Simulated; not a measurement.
# Au4Er2Si4, PBE: a self-consistent calculation at fixed positions

Program: an electronic-structure code (development build), plane waves with its own PAW datasets. The cell matches entry 1510395 of the Crystallography Open Database, at 1.034 times its volume per atom.

## Input

Lengths are in Å, energies in eV and positions fractional. Keys for the starting density, mixing and convergence are left out.

```yaml
crystal:
  lattice:
    - [-2.14611798, 2.14611798, 5.1427945]
    - [4.29223596, -4.29223596, 10.285589]
    - [2.14611798, 2.14611798, -5.1427945]
  atoms:
    - { symbol: Au, position: [0.75, 0.125, 0.5], spin: 0.0 }
    - { symbol: Au, position: [0.75, 0.625, 0.5], spin: 0.0 }
    - { symbol: Au, position: [0.25, 0.375, 0.5], spin: 0.0 }
    - { symbol: Au, position: [0.25, 0.875, 0.5], spin: 0.0 }
    - { symbol: Er, position: [0.0, 0.0, 0.0], spin: 3.0 }
    - { symbol: Er, position: [0.0, 0.5, 0.0], spin: 3.0 }
    - { symbol: Si, position: [0.39, 0.195, 0.0], spin: 0.0 }
    - { symbol: Si, position: [0.39, 0.695, 0.0], spin: 0.0 }
    - { symbol: Si, position: [0.61, 0.305, 0.0], spin: 0.0 }
    - { symbol: Si, position: [0.61, 0.805, 0.0], spin: 0.0 }
kpoints:
  mp_grid: { grid: [5, 3, 6], shift: [0.0, 0.5, 0.0] }
magnetization:
  spin_polarized: true
scf:
  occupations: { method: fermi_dirac }
hamiltonian:
  pseudopotentials: { kind: paw }
  xc: pbe
basis:
  ecutwfc: 420
```

## Result

- Free energy: -79320.6208 eV per cell, -7932.0621 eV per atom (its zero depends on the PAW datasets)
- Energy extrapolated to zero smearing: -79320.4551 eV per cell
- Valence electrons: 136
- k-points at the start of the run: 46
- Spin: collinear
- Total spin moment of the cell: about 4.9 μB

Electrons near each atom are the smooth valence density's integral over a sphere (radii in Å: Au 1.40, Er 1.40, Si 1.40). The spheres may overlap, only waves up to 11 Å⁻¹ are summed, and the values aren't ionic charges. The spin moments are the program's own, from other spheres that don't overlap.

| Atom | Electrons | Spin moment, μB |
|---|---|---|
| Au 1 | 17.99 | 0.00 |
| Au 2 | 17.99 | 0.00 |
| Au 3 | 17.99 | 0.00 |
| Au 4 | 17.99 | 0.00 |
| Er 5 | 19.86 | 2.49 |
| Er 6 | 19.86 | 2.49 |
| Si 7 | 3.57 | 0.00 |
| Si 8 | 3.57 | 0.00 |
| Si 9 | 3.57 | 0.00 |
| Si 10 | 3.57 | 0.00 |

Long-wave Fourier components of the smooth valence density, as the integral over the cell of the density times exp(-iG·r), in electrons:

| h k l | d, Å | Re | Im |
|---|---|---|---|
| 1 2 -1 | 5.143 | -24.6 | 0.00 |
| 0 2 0 | 3.961 | 27.7 | 0.00 |
| 0 2 -1 | 3.961 | 27.7 | 0.00 |
| 1 0 0 | 3.961 | 27.7 | 0.00 |
| 1 0 -1 | 3.961 | 27.7 | 0.00 |
| 0 0 1 | 3.035 | -13.8 | 0.00 |
| 1 -2 0 | 3.035 | -13.8 | 0.00 |
| 1 4 -2 | 2.679 | 28.0 | 0.00 |
| 1 4 -1 | 2.679 | 28.0 | 0.00 |
| 2 2 -1 | 2.679 | 28.0 | 0.00 |
| 2 2 -2 | 2.679 | 28.0 | 0.00 |
| 0 4 -1 | 2.614 | 67.6 | 0.00 |
| 1 2 0 | 2.614 | 67.6 | 0.00 |
| 1 2 -2 | 2.614 | 67.6 | 0.00 |

This state isn't known to be the ground state. An open f shell has many self-consistent states, and a run often ends in a higher one.
